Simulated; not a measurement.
# K2Li2Se2, PBE: a self-consistent calculation at fixed positions

Program: an electronic-structure code (development build), plane waves with its own PAW datasets. The cell is a known structure type with other elements put in, then strained and with its atoms displaced. It was generated, and needn't be a real material.

## Input

Lengths are in Å, energies in eV and positions fractional. Keys for the starting density, mixing and convergence are left out.

```yaml
crystal:
  lattice:
    - [2.778683, 4.774872, 0.03521]
    - [-2.746244, 4.756143, 0.023978]
    - [0.018447, 0.056121, 9.185299]
  atoms:
    - { symbol: K, position: [0.00143, 0.996985, 0.005438] }
    - { symbol: K, position: [0.999871, 0.006125, 0.49553] }
    - { symbol: Li, position: [0.634658, 0.659817, 0.261576] }
    - { symbol: Li, position: [0.36781, 0.252313, 0.752603] }
    - { symbol: Se, position: [0.382174, 0.307234, 0.259943] }
    - { symbol: Se, position: [0.693289, 0.664697, 0.739663] }
kpoints:
  mp_grid: { grid: [4, 4, 2], shift: [0.0, 0.0, 0.5] }
magnetization:
  spin_polarized: false
scf:
  occupations: { method: fermi_dirac }
  lower_state_search: "off"
hamiltonian:
  pseudopotentials: { kind: paw }
  xc: pbe
basis:
  ecutwfc: 420
```

## Result

- Free energy: -14427.8877 eV per cell, -2404.6479 eV per atom (its zero depends on the PAW datasets)
- Energy extrapolated to zero smearing: -14427.8875 eV per cell
- Valence electrons: 56
- k-points at the start of the run: 16
- Spin: not polarised

Electrons near each atom are the smooth valence density's integral over a sphere (radii in Å: K 1.40, Li 1.40, Se 1.40). The spheres may overlap, only waves up to 11 Å⁻¹ are summed, and the values aren't ionic charges.

| Atom | Electrons |
|---|---|
| K 1 | 7.77 |
| K 2 | 7.79 |
| Li 3 | 2.25 |
| Li 4 | 2.24 |
| Se 5 | 14.84 |
| Se 6 | 14.84 |

Long-wave Fourier components of the smooth valence density, as the integral over the cell of the density times exp(-iG·r), in electrons:

| h k l | d, Å | Re | Im |
|---|---|---|---|
| 0 0 1 | 9.185 | -2.14 | -0.49 |
| 1 0 0 | 4.794 | -4.40 | 3.63 |
| 0 1 0 | 4.766 | 0.46 | -1.50 |
| 1 1 0 | 4.765 | -2.43 | 1.33 |
| 0 0 2 | 4.592 | -17.9 | 0.23 |
| 1 0 1 | 4.267 | -17.2 | 4.29 |
| 1 1 1 | 4.251 | 20.0 | -4.38 |
| 0 1 1 | 4.235 | -19.1 | -1.14 |
| 1 0 -1 | 4.233 | 19.1 | -5.15 |
| 0 1 -1 | 4.226 | 20.6 | 1.63 |
| 1 1 -1 | 4.209 | -18.2 | 5.09 |
| 1 0 2 | 3.332 | 28.2 | -3.91 |
| 1 1 2 | 3.327 | 22.1 | -1.18 |
| 0 1 2 | 3.311 | 24.3 | 1.12 |

This state isn't known to be the ground state.
